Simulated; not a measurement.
# S8Ge2Hg2Cu4, PBEsol: a self-consistent calculation at fixed positions

Program: an electronic-structure code (development build), plane waves with its own PAW datasets. The cell is a slab in vacuum. It was generated, and needn't be a real material.

## Input

Lengths are in Å, energies in eV and positions fractional. Keys for the starting density, mixing and convergence are left out.

```yaml
crystal:
  lattice:
    - [14.906744, 0.0, 0.0]
    - [1.102356, 5.424113, 0.0]
    - [0.0, 0.0, 20.50653874]
  atoms:
    - { symbol: S, position: [0.901123, 0.290088, 0.46038232] }
    - { symbol: S, position: [0.25548, 0.137994, 0.55665172] }
    - { symbol: S, position: [0.325765, 0.599724, 0.43910329] }
    - { symbol: S, position: [0.663699, 0.407965, 0.5210164] }
    - { symbol: S, position: [0.06893, 0.699263, 0.49491371] }
    - { symbol: S, position: [0.414072, 0.515375, 0.58549806] }
    - { symbol: S, position: [0.490837, 0.025045, 0.47754026] }
    - { symbol: S, position: [0.832057, 0.857745, 0.57999163] }
    - { symbol: Ge, position: [0.020064, 0.49299, 0.41450194] }
    - { symbol: Ge, position: [0.366745, 0.320933, 0.51110284] }
    - { symbol: Hg, position: [0.197362, 0.912486, 0.4642187] }
    - { symbol: Hg, position: [0.558313, 0.712178, 0.56642029] }
    - { symbol: Cu, position: [0.785096, 0.601539, 0.49115246] }
    - { symbol: Cu, position: [0.127102, 0.463494, 0.57551332] }
    - { symbol: Cu, position: [0.604884, 0.218013, 0.43894709] }
    - { symbol: Cu, position: [0.957071, 0.032686, 0.53543727] }
kpoints:
  mp_grid: { grid: [2, 4, 1], shift: [0.0, 0.5, 0.0] }
magnetization:
  spin_polarized: false
scf:
  occupations: { method: fermi_dirac }
  lower_state_search: "off"
hamiltonian:
  pseudopotentials: { kind: paw }
  xc: pbesol
efield:
  axis: 3
  dipole_correction: true
  amplitude: 0.233
basis:
  ecutwfc: 420
```

## Result

- Free energy: -69270.4097 eV per cell, -4329.4006 eV per atom (its zero depends on the PAW datasets)
- Energy extrapolated to zero smearing: -69270.2169 eV per cell
- Valence electrons: 192
- k-points at the start of the run: 4
- Spin: not polarised

Electrons near each atom are the smooth valence density's integral over a sphere (radii in Å: S 1.32, Ge 1.40, Hg 1.40, Cu 1.40). The spheres may overlap, only waves up to 11 Å⁻¹ are summed, and the values aren't ionic charges.

| Atom | Electrons |
|---|---|
| S 1 | 5.32 |
| S 2 | 5.25 |
| S 3 | 5.41 |
| S 4 | 5.36 |
| S 5 | 5.49 |
| S 6 | 5.38 |
| S 7 | 5.25 |
| S 8 | 4.99 |
| Ge 9 | 12.73 |
| Ge 10 | 13.51 |
| Hg 11 | 18.64 |
| Hg 12 | 18.61 |
| Cu 13 | 18.32 |
| Cu 14 | 18.33 |
| Cu 15 | 18.29 |
| Cu 16 | 18.48 |

Long-wave Fourier components of the smooth valence density, as its integral over the cell times exp(-iG·r), in electrons:

| h k l | d, Å | Re | Im |
|---|---|---|---|
| 0 0 1 | 20.506 | -179 | 6.11 |
| 1 0 0 | 14.608 | 9.07 | -5.32 |
| 1 0 1 | 11.898 | -5.93 | 1.93 |
| 1 0 -1 | 11.898 | -10.6 | 6.33 |
| 0 0 2 | 10.253 | 144 | -10.2 |
| 1 0 2 | 8.392 | 2.16 | 1.69 |
| 1 0 -2 | 8.392 | 10.4 | -3.60 |
| 2 0 0 | 7.304 | 12.7 | -21.0 |
| 2 0 1 | 6.881 | -11.3 | 20.2 |
| 2 0 -1 | 6.881 | -8.57 | 15.8 |
| 0 0 3 | 6.835 | -96.2 | 11.1 |
| 1 0 3 | 6.191 | 0.91 | -3.70 |
| 1 0 -3 | 6.191 | -8.50 | -2.59 |
| 2 0 2 | 5.949 | 5.15 | -14.7 |

This state isn't known to be the ground state.
